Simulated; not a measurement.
# K4H4O4, a composed functional: a self-consistent calculation at fixed positions

Program: an electronic-structure code (development build), plane waves with its own PAW datasets. The cell is a known structure type with other elements put in, at an estimated volume, with no exact symmetry. It was generated, and needn't be a real material.

## Input

Lengths are in Å, energies in eV and positions fractional. Keys for the starting density, mixing and convergence are left out.

```yaml
crystal:
  lattice:
    - [6.051128, -0.01220157, 0.0486286]
    - [-0.00814828, 4.08134662, 0.0095778]
    - [-2.69439863, 0.02314239, 7.00005229]
  atoms:
    - { symbol: K, position: [0.77753, 0.236238, 0.052969] }
    - { symbol: K, position: [0.743791, 0.745223, 0.451594] }
    - { symbol: K, position: [0.222587, 0.739934, 0.932101] }
    - { symbol: K, position: [0.269416, 0.235228, 0.562877] }
    - { symbol: H, position: [0.308305, 0.14373, 0.240106] }
    - { symbol: H, position: [0.197983, 0.635177, 0.261477] }
    - { symbol: H, position: [0.698952, 0.837701, 0.759969] }
    - { symbol: H, position: [0.818931, 0.360789, 0.737411] }
    - { symbol: O, position: [0.453998, 0.256254, 0.209633] }
    - { symbol: O, position: [0.041101, 0.767136, 0.274006] }
    - { symbol: O, position: [0.540294, 0.736543, 0.791598] }
    - { symbol: O, position: [0.941881, 0.254568, 0.707902] }
kpoints:
  mp_grid: { grid: [3, 5, 3], shift: [0.0, 0.0, 0.0] }
magnetization:
  spin_polarized: false
scf:
  occupations: { method: tetrahedron }
  lower_state_search: "off"
hamiltonian:
  pseudopotentials: { kind: paw }
  xc: { exchange: r2scan, correlation: pbe }
basis:
  ecutwfc: 500
```

## Result

- Free energy: -8513.9193 eV per cell, -709.4933 eV per atom (its zero depends on the PAW datasets)
- Valence electrons: 64
- k-points at the start of the run: 23
- Spin: not polarised

Electrons near each atom are the smooth valence density's integral over a sphere (radii in Å: K 1.40, H 0.66, O 0.95). The spheres may overlap, only waves up to 11 Å⁻¹ are summed, and the values aren't ionic charges.

| Atom | Electrons |
|---|---|
| K 1 | 7.87 |
| K 2 | 7.88 |
| K 3 | 7.88 |
| K 4 | 7.87 |
| H 5 | 0.83 |
| H 6 | 0.76 |
| H 7 | 0.75 |
| H 8 | 1.12 |
| O 9 | 5.71 |
| O 10 | 5.69 |
| O 11 | 5.68 |
| O 12 | 5.86 |

Long-wave Fourier components of the smooth valence density, as its integral over the cell times exp(-iG·r), in electrons:

| h k l | d, Å | Re | Im |
|---|---|---|---|
| 0 0 1 | 7.021 | 0.41 | 1.16 |
| 1 0 0 | 5.665 | 1.23 | 0.43 |
| 1 0 -1 | 5.442 | -2.65 | 0.00 |
| 0 1 0 | 4.081 | 0.20 | -0.01 |
| 1 0 1 | 3.803 | -1.49 | -0.69 |
| 1 0 -2 | 3.605 | 0.02 | 1.86 |
| 0 1 1 | 3.536 | -0.52 | -0.77 |
| 0 1 -1 | 3.521 | 0.01 | 1.20 |
| 0 0 2 | 3.511 | -3.17 | -1.02 |
| 1 -1 0 | 3.314 | 0.19 | -0.61 |
| 1 1 0 | 3.308 | 0.56 | 0.38 |
| 1 -1 -1 | 3.274 | -1.03 | 2.47 |
| 1 1 -1 | 3.256 | 0.82 | 1.27 |
| 2 0 -1 | 3.021 | 1.04 | 0.11 |

This state isn't known to be the ground state.
